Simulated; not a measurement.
# KIn3B2S8, a composed functional: a self-consistent calculation at fixed positions

Program: an electronic-structure code (development build), plane waves with its own PAW datasets. The cell is a known structure type with other elements put in, then strained and with its atoms displaced. It was generated, and needn't be a real material.

## Input

Lengths are in Å, energies in eV and positions fractional. Keys for the starting density, mixing and convergence are left out.

```yaml
crystal:
  lattice:
    - [3.75148, 6.697458, 0.144506]
    - [-3.529481, 6.569287, -0.076065]
    - [0.177626, 0.031821, 5.997618]
  atoms:
    - { symbol: K, position: [0.991845, 0.987771, 0.499602] }
    - { symbol: In, position: [0.52361, 0.491295, 0.985654] }
    - { symbol: In, position: [0.01618, 0.482578, 0.996281] }
    - { symbol: In, position: [0.477567, 0.005383, 0.991458] }
    - { symbol: B, position: [0.660814, 0.65276, 0.583417] }
    - { symbol: B, position: [0.332763, 0.34176, 0.43859] }
    - { symbol: S, position: [0.646262, 0.674216, 0.273648] }
    - { symbol: S, position: [0.359367, 0.304026, 0.782912] }
    - { symbol: S, position: [0.809822, 0.387653, 0.803049] }
    - { symbol: S, position: [0.787258, 0.815757, 0.765299] }
    - { symbol: S, position: [0.383498, 0.836154, 0.763309] }
    - { symbol: S, position: [0.19063, 0.636131, 0.225802] }
    - { symbol: S, position: [0.618573, 0.19335, 0.240874] }
    - { symbol: S, position: [0.180865, 0.157026, 0.23227] }
kpoints:
  mp_grid: { grid: [3, 3, 3], shift: [0.5, 0.5, 0.5] }
magnetization:
  spin_polarized: false
scf:
  occupations: { method: fermi_dirac, width: 0.0165 }
  lower_state_search: "off"
hamiltonian:
  pseudopotentials: { kind: paw }
  xc:
    exchange: { pbe: { weight: 1.0, kappa: 0.965, mu: 0.1819 } }
    correlation: pbesol
basis:
  ecutwfc: 420
```

## Result

- Free energy: -25762.9650 eV per cell, -1840.2118 eV per atom (its zero depends on the PAW datasets)
- Energy extrapolated to zero smearing: -25762.9650 eV per cell
- Valence electrons: 102
- k-points at the start of the run: 14
- Spin: not polarised

Electrons near each atom are the smooth valence density's integral over a sphere (radii in Å: K 1.40, In 1.40, B 1.15, S 1.32). The spheres may overlap, only waves up to 11 Å⁻¹ are summed, and the values aren't ionic charges.

| Atom | Electrons |
|---|---|
| K 1 | 7.96 |
| In 2 | 11.80 |
| In 3 | 11.58 |
| In 4 | 12.02 |
| B 5 | 2.72 |
| B 6 | 2.28 |
| S 7 | 5.49 |
| S 8 | 5.52 |
| S 9 | 5.66 |
| S 10 | 5.43 |
| S 11 | 5.58 |
| S 12 | 5.31 |
| S 13 | 5.37 |
| S 14 | 5.36 |

Long-wave Fourier components of the smooth valence density, as its integral over the cell times exp(-iG·r), in electrons:

| h k l | d, Å | Re | Im |
|---|---|---|---|
| 1 1 0 | 6.630 | -10.3 | -3.58 |
| 1 0 0 | 6.466 | -12.6 | -0.16 |
| 0 1 0 | 6.285 | -7.98 | -1.27 |
| 0 0 1 | 5.989 | 25.4 | 1.71 |
| 1 0 1 | 4.526 | -19.0 | -4.03 |
| 1 1 1 | 4.464 | -11.0 | -5.43 |
| 0 1 -1 | 4.442 | -12.2 | -3.65 |
| 1 1 -1 | 4.425 | -18.5 | 0.20 |
| 1 0 -1 | 4.274 | -9.14 | 0.48 |
| 0 1 1 | 4.237 | -17.7 | -4.28 |
| 2 1 0 | 3.835 | 2.11 | 4.95 |
| 1 2 0 | 3.721 | 0.89 | 0.77 |
| 1 -1 0 | 3.634 | 1.26 | -3.07 |
| 2 2 0 | 3.315 | 14.4 | 2.72 |

This state isn't known to be the ground state.
